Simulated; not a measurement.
# F4Co2, LDA with spin-orbit coupling: a self-consistent calculation at fixed positions

Program: an electronic-structure code (development build), plane waves with its own PAW datasets. The cell is a known structure type with other elements put in, at an estimated volume. It was generated, and needn't be a real material.

## Input

Lengths are in Å, energies in eV and positions fractional. Keys for the starting density, mixing and convergence are left out.

```yaml
crystal:
  lattice:
    - [4.668394, 0.0, 0.0]
    - [0.0, 4.668394, 0.0]
    - [0.0, 0.0, 3.095998]
  atoms:
    - { symbol: F, position: [0.30369, 0.30369, 0.0] }
    - { symbol: F, position: [0.19631, 0.80369, 0.5] }
    - { symbol: F, position: [0.69631, 0.69631, 0.0] }
    - { symbol: F, position: [0.80369, 0.19631, 0.5] }
    - { symbol: Co, position: [0.0, 0.0, 0.0], spin: 3, spin_axis: [0.0, 0.0, 1.0] }
    - { symbol: Co, position: [0.5, 0.5, 0.5], spin: -3, spin_axis: [0.0, 0.0, 1.0] }
kpoints:
  mp_grid: { grid: [4, 4, 6], shift: [0.5, 0.5, 0.0] }
magnetization:
  noncollinear: true
  spin_orbit: true
scf:
  occupations: { method: fermi_dirac }
hamiltonian:
  pseudopotentials: { kind: paw_fr }
  xc: lda
basis:
  ecutwfc: 420
```

## Result

- Free energy: -13299.3236 eV per cell, -2216.5539 eV per atom (its zero depends on the PAW datasets)
- Energy extrapolated to zero smearing: -13299.1608 eV per cell
- Valence electrons: 62
- k-points at the start of the run: 12
- Spin: spinor wavefunctions
- Total spin moment of the cell: about (0.0, 0.0, 0.0) μB

Electrons near each atom are the smooth valence density's integral over a sphere (radii in Å: F 0.96, Co 1.39). The spheres may overlap, only waves up to 11 Å⁻¹ are summed, and the values aren't ionic charges. The spin moments are the program's own, under a smooth weight round each atom that overlaps its neighbours', so an atom can show some of a neighbour's spin and they needn't add up to the total.

| Atom | Electrons | Spin moment (x, y, z), μB |
|---|---|---|
| F 1 | 6.70 | 0.00, 0.00, -0.11 |
| F 2 | 6.70 | 0.00, 0.00, 0.11 |
| F 3 | 6.70 | 0.00, 0.00, -0.11 |
| F 4 | 6.70 | 0.00, 0.00, 0.11 |
| Co 5 | 16.64 | 0.00, 0.00, 2.44 |
| Co 6 | 16.64 | 0.00, 0.00, -2.44 |

Long-wave Fourier components of the smooth valence density, as its integral over the cell times exp(-iG·r), in electrons:

| h k l | d, Å | Re | Im |
|---|---|---|---|
| 1 1 0 | 3.301 | 28.4 | 0.00 |
| 1 -1 0 | 3.301 | 28.4 | 0.00 |
| 0 1 1 | 2.580 | 16.4 | 0.00 |
| 0 1 -1 | 2.580 | 16.4 | 0.00 |
| 1 0 1 | 2.580 | 16.4 | 0.00 |
| 1 0 -1 | 2.580 | 16.4 | 0.00 |
| 0 2 0 | 2.334 | 7.30 | 0.00 |
| 2 0 0 | 2.334 | 7.30 | 0.00 |
| 1 1 1 | 2.258 | -15.9 | 0.00 |
| 1 1 -1 | 2.258 | -15.9 | 0.00 |
| 1 -1 1 | 2.258 | 15.9 | 0.00 |
| 1 -1 -1 | 2.258 | 15.9 | 0.00 |
| 1 2 0 | 2.088 | 9.78 | 0.00 |
| 1 -2 0 | 2.088 | -9.78 | 0.00 |

This state isn't known to be the ground state.
